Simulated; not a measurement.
# Co2TaGa, r2SCAN: a self-consistent calculation at fixed positions

Program: an electronic-structure code (development build), plane waves with its own PAW datasets. The cell is a known structure type with other elements put in, at an estimated volume. It was generated, and needn't be a real material.

## Input

Lengths are in Å, energies in eV and positions fractional. Keys for the starting density, mixing and convergence are left out.

```yaml
crystal:
  lattice:
    - [0.0, 2.982015, 2.982015]
    - [2.982015, 0.0, 2.982015]
    - [2.982015, 2.982015, 0.0]
  atoms:
    - { symbol: Co, position: [0.25, 0.25, 0.25] }
    - { symbol: Co, position: [0.75, 0.75, 0.75] }
    - { symbol: Ta, position: [0.5, 0.5, 0.5] }
    - { symbol: Ga, position: [0.0, 0.0, 0.0] }
kpoints:
  mp_grid: { grid: [5, 5, 5], shift: [0.0, 0.0, 0.0] }
magnetization:
  spin_polarized: false
scf:
  occupations: { method: fermi_dirac, width: 0.0884 }
  lower_state_search: "off"
hamiltonian:
  pseudopotentials: { kind: paw }
  xc: r2scan
basis:
  ecutwfc: 500
```

## Result

- Free energy: -23998.4901 eV per cell, -5999.6225 eV per atom (its zero depends on the PAW datasets)
- Energy extrapolated to zero smearing: -23998.4238 eV per cell
- Valence electrons: 60
- k-points at the start of the run: 10
- Spin: not polarised

Electrons near each atom are the smooth valence density's integral over a sphere (radii in Å: Co 1.39, Ta 1.40, Ga 1.40). The spheres may overlap, only waves up to 11 Å⁻¹ are summed, and the values aren't ionic charges.

| Atom | Electrons |
|---|---|
| Co 1 | 17.11 |
| Co 2 | 17.11 |
| Ta 3 | 11.36 |
| Ga 4 | 12.55 |

Long-wave Fourier components of the smooth valence density, as the integral over the cell of the density times exp(-iG·r), in electrons:

| h k l | d, Å | Re | Im |
|---|---|---|---|
| 0 1 0 | 3.443 | 2.19 | 0.00 |
| 1 0 0 | 3.443 | 2.19 | 0.00 |
| 1 1 1 | 3.443 | 2.19 | 0.00 |
| 0 0 1 | 3.443 | 2.19 | 0.00 |
| 0 1 1 | 2.982 | -9.69 | 0.00 |
| 1 0 1 | 2.982 | -9.69 | 0.00 |
| 1 1 0 | 2.982 | -9.69 | 0.00 |
| 1 1 2 | 2.109 | 31.0 | 0.00 |
| 1 -1 0 | 2.109 | 31.0 | 0.00 |
| 0 1 -1 | 2.109 | 31.0 | 0.00 |
| 1 0 -1 | 2.109 | 31.0 | 0.00 |
| 1 2 1 | 2.109 | 31.0 | 0.00 |
| 2 1 1 | 2.109 | 31.0 | 0.00 |
| 1 2 2 | 1.798 | 3.67 | 0.00 |

This state isn't known to be the ground state. Spin polarisation was switched off, and a magnetic state may lie much lower.
